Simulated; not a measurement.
# CBr2H, r2SCAN: a self-consistent calculation at fixed positions

Program: an electronic-structure code (development build), plane waves with its own PAW datasets. The system is an isolated atom, molecule or cluster in a periodic box.

## Input

Lengths are in Å, energies in eV and positions fractional. Keys for the starting density, mixing and convergence are left out.

```yaml
crystal:
  lattice:
    - [9.873966, 0.0, 0.0]
    - [0.0, 11.444527, 0.0]
    - [0.0, 0.0, 10.643418]
  atoms:
    - { symbol: C, position: [0.54788408, 0.498200089, 0.469307564], spin: 2.0 }
    - { symbol: Br, position: [0.434565345, 0.638066684, 0.418890881] }
    - { symbol: Br, position: [0.443242162, 0.361933316, 0.460484064] }
    - { symbol: H, position: [0.565434655, 0.51579142, 0.581109119] }
kpoints:
  mp_grid: { grid: [1, 1, 1], shift: [0.0, 0.0, 0.0] }
magnetization:
  spin_polarized: true
scf:
  occupations: { method: gaussian, width: 0.0998 }
hamiltonian:
  pseudopotentials: { kind: paw }
  xc: r2scan
basis:
  ecutwfc: 500
total_charge: 1
```

## Result

- Free energy: -5843.6653 eV per cell, -1460.9163 eV per atom (its zero depends on the PAW datasets)
- Energy extrapolated to zero smearing: -5843.6653 eV per cell
- Valence electrons: 18
- k-points at the start of the run: 1
- Spin: collinear, with every site's spin moment under 0.01 μB

Electrons near each atom are the smooth valence density's integral over a sphere (radii in Å: C 1.06, Br 1.40, H 0.66). The spheres may overlap, only waves up to 11 Å⁻¹ are summed, and the values aren't ionic charges.

| Atom | Electrons |
|---|---|
| C 1 | 3.59 |
| Br 2 | 5.90 |
| Br 3 | 6.05 |
| H 4 | 0.68 |

Long-wave Fourier components of the smooth valence density, as its integral over the cell times exp(-iG·r), in electrons:

| h k l | d, Å | Re | Im |
|---|---|---|---|
| 0 1 0 | 11.444 | -12.7 | 0.09 |
| 0 0 1 | 10.643 | -15.8 | -4.87 |
| 1 0 0 | 9.874 | -15.7 | -3.16 |
| 0 1 1 | 7.794 | 12.2 | 3.47 |
| 0 1 -1 | 7.794 | 10.1 | -2.78 |
| 1 1 0 | 7.476 | 11.3 | 1.56 |
| 1 -1 0 | 7.476 | 10.9 | 1.53 |
| 1 0 1 | 7.239 | 12.2 | 6.78 |
| 1 0 -1 | 7.239 | 15.3 | -1.58 |
| 1 1 1 | 6.118 | -9.70 | -4.71 |
| 1 1 -1 | 6.118 | -9.94 | 1.51 |
| 1 -1 1 | 6.118 | -7.88 | -3.09 |
| 1 -1 -1 | 6.118 | -11.6 | 1.40 |
| 0 2 0 | 5.722 | 2.43 | -0.11 |

This state isn't known to be the ground state.
